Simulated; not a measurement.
# NaNbO3, LDA with spin-orbit coupling: a self-consistent calculation at fixed positions

Program: an electronic-structure code (development build), plane waves with its own PAW datasets. The cell matches entry 1011064 of the Crystallography Open Database, at 0.984 times its volume per atom.

## Input

Lengths are in Å, energies in eV and positions fractional. Keys for the starting density, mixing and convergence are left out.

```yaml
crystal:
  lattice:
    - [3.885438, 0.0, 0.0]
    - [0.0, 3.885438, 0.0]
    - [0.0, 0.0, 3.885438]
  atoms:
    - { symbol: Na, position: [0.0, 0.0, 0.0] }
    - { symbol: Nb, position: [0.5, 0.5, 0.5], spin: 1, spin_axis: [0.0, 0.0, 1.0] }
    - { symbol: O, position: [0.5, 0.5, 0.0] }
    - { symbol: O, position: [0.0, 0.5, 0.5] }
    - { symbol: O, position: [0.5, 0.0, 0.5] }
kpoints:
  mp_grid: { grid: [5, 5, 5], shift: [0.0, 0.0, 0.0] }
magnetization:
  noncollinear: true
  spin_orbit: true
scf:
  occupations: { method: fermi_dirac }
hamiltonian:
  pseudopotentials: { kind: paw_fr }
  xc: lda
basis:
  ecutwfc: 420
```

## Result

- Free energy: -7581.0812 eV per cell, -1516.2162 eV per atom (its zero depends on the PAW datasets)
- Energy extrapolated to zero smearing: -7581.0812 eV per cell
- Valence electrons: 40
- k-points at the start of the run: 18
- Spin: spinor wavefunctions, with every site's spin moment under 0.01 μB

Electrons near each atom are the smooth valence density's integral over a sphere (radii in Å: Na 1.40, Nb 1.40, O 0.95). The spheres may overlap, only waves up to 11 Å⁻¹ are summed, and the values aren't ionic charges.

| Atom | Electrons |
|---|---|
| Na 1 | 8.25 |
| Nb 2 | 12.41 |
| O 3 | 5.78 |
| O 4 | 5.78 |
| O 5 | 5.78 |

Long-wave Fourier components of the smooth valence density, as its integral over the cell times exp(-iG·r), in electrons:

| h k l | d, Å | Re | Im |
|---|---|---|---|
| 0 0 1 | 3.885 | -6.16 | 0.00 |
| 0 1 0 | 3.885 | -6.16 | 0.00 |
| 1 0 0 | 3.885 | -6.16 | 0.00 |
| 0 1 1 | 2.747 | 8.14 | 0.00 |
| 0 1 -1 | 2.747 | 8.14 | 0.00 |
| 1 0 1 | 2.747 | 8.14 | 0.00 |
| 1 0 -1 | 2.747 | 8.14 | 0.00 |
| 1 1 0 | 2.747 | 8.14 | 0.00 |
| 1 -1 0 | 2.747 | 8.14 | 0.00 |
| 1 1 1 | 2.243 | 11.7 | 0.00 |
| 1 1 -1 | 2.243 | 11.7 | 0.00 |
| 1 -1 1 | 2.243 | 11.7 | 0.00 |
| 1 -1 -1 | 2.243 | 11.7 | 0.00 |
| 0 0 2 | 1.943 | 17.5 | 0.00 |

This state isn't known to be the ground state.
